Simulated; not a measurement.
# Ge2Ag6S6, a composed functional: a self-consistent calculation at fixed positions

Program: an electronic-structure code (development build), plane waves with its own PAW datasets. The cell is a known structure type with other elements put in, then strained and with its atoms displaced. It was generated, and needn't be a real material.

## Input

Lengths are in Å, energies in eV and positions fractional. Keys for the starting density, mixing and convergence are left out.

```yaml
crystal:
  lattice:
    - [6.829353, -0.039892, 0.049896]
    - [-1.623808, 6.745432, 0.016039]
    - [-1.527015, -2.000302, 6.241483]
  atoms:
    - { symbol: Ge, position: [0.072694, 0.103838, 0.089221] }
    - { symbol: Ge, position: [0.590311, 0.562112, 0.575228] }
    - { symbol: Ag, position: [0.616133, 0.500116, 0.993922] }
    - { symbol: Ag, position: [0.040123, 0.632094, 0.506259] }
    - { symbol: Ag, position: [0.50798, 0.006659, 0.630876] }
    - { symbol: Ag, position: [0.016143, 0.135406, 0.530634] }
    - { symbol: Ag, position: [0.146236, 0.509658, 0.988223] }
    - { symbol: Ag, position: [0.497926, 0.019158, 0.123486] }
    - { symbol: S, position: [0.813148, 0.196094, 0.002129] }
    - { symbol: S, position: [0.002423, 0.796071, 0.206578] }
    - { symbol: S, position: [0.193703, 0.032585, 0.82259] }
    - { symbol: S, position: [0.698435, 0.297975, 0.512138] }
    - { symbol: S, position: [0.285458, 0.471252, 0.689501] }
    - { symbol: S, position: [0.499975, 0.689925, 0.300804] }
kpoints:
  mp_grid: { grid: [3, 3, 3], shift: [0.0, 0.0, 0.5] }
magnetization:
  spin_polarized: false
scf:
  occupations: { method: fermi_dirac }
  lower_state_search: "off"
hamiltonian:
  pseudopotentials: { kind: paw }
  xc: { exchange: { b88: 0.7, slater: 0.3 }, correlation: vwn5 }
basis:
  ecutwfc: 420
```

## Result

- Free energy: -59653.1304 eV per cell, -4260.9379 eV per atom (its zero depends on the PAW datasets)
- Energy extrapolated to zero smearing: -59653.0470 eV per cell
- Valence electrons: 178
- k-points at the start of the run: 14
- Spin: not polarised

Electrons near each atom are the smooth valence density's integral over a sphere (radii in Å: Ge 1.40, Ag 1.40, S 1.32). The spheres may overlap, only waves up to 11 Å⁻¹ are summed, and the values aren't ionic charges.

| Atom | Electrons |
|---|---|
| Ge 1 | 13.39 |
| Ge 2 | 13.17 |
| Ag 3 | 17.97 |
| Ag 4 | 17.99 |
| Ag 5 | 17.97 |
| Ag 6 | 18.09 |
| Ag 7 | 18.04 |
| Ag 8 | 17.96 |
| S 9 | 5.55 |
| S 10 | 5.30 |
| S 11 | 5.51 |
| S 12 | 5.48 |
| S 13 | 5.50 |
| S 14 | 5.37 |

Long-wave Fourier components of the smooth valence density, as its integral over the cell times exp(-iG·r), in electrons:

| h k l | d, Å | Re | Im |
|---|---|---|---|
| 0 1 0 | 6.421 | -2.29 | -6.73 |
| 1 0 0 | 6.344 | -1.31 | -6.65 |
| 0 0 1 | 6.261 | 0.44 | 5.29 |
| 1 -1 0 | 5.419 | -9.20 | 2.45 |
| 0 1 -1 | 5.365 | -11.6 | -0.71 |
| 1 0 -1 | 5.291 | -11.7 | -1.09 |
| 1 -1 1 | 4.111 | 0.86 | 2.12 |
| 1 -1 -1 | 4.084 | 4.62 | 0.88 |
| 1 1 -1 | 4.083 | -0.80 | 0.34 |
| 1 1 0 | 3.949 | -3.16 | -12.4 |
| 0 1 1 | 3.929 | -2.52 | -18.3 |
| 1 0 1 | 3.922 | -7.82 | -13.0 |
| 1 -2 0 | 3.301 | -28.7 | 15.8 |
| 0 2 -1 | 3.288 | 26.7 | 4.64 |

This state isn't known to be the ground state.
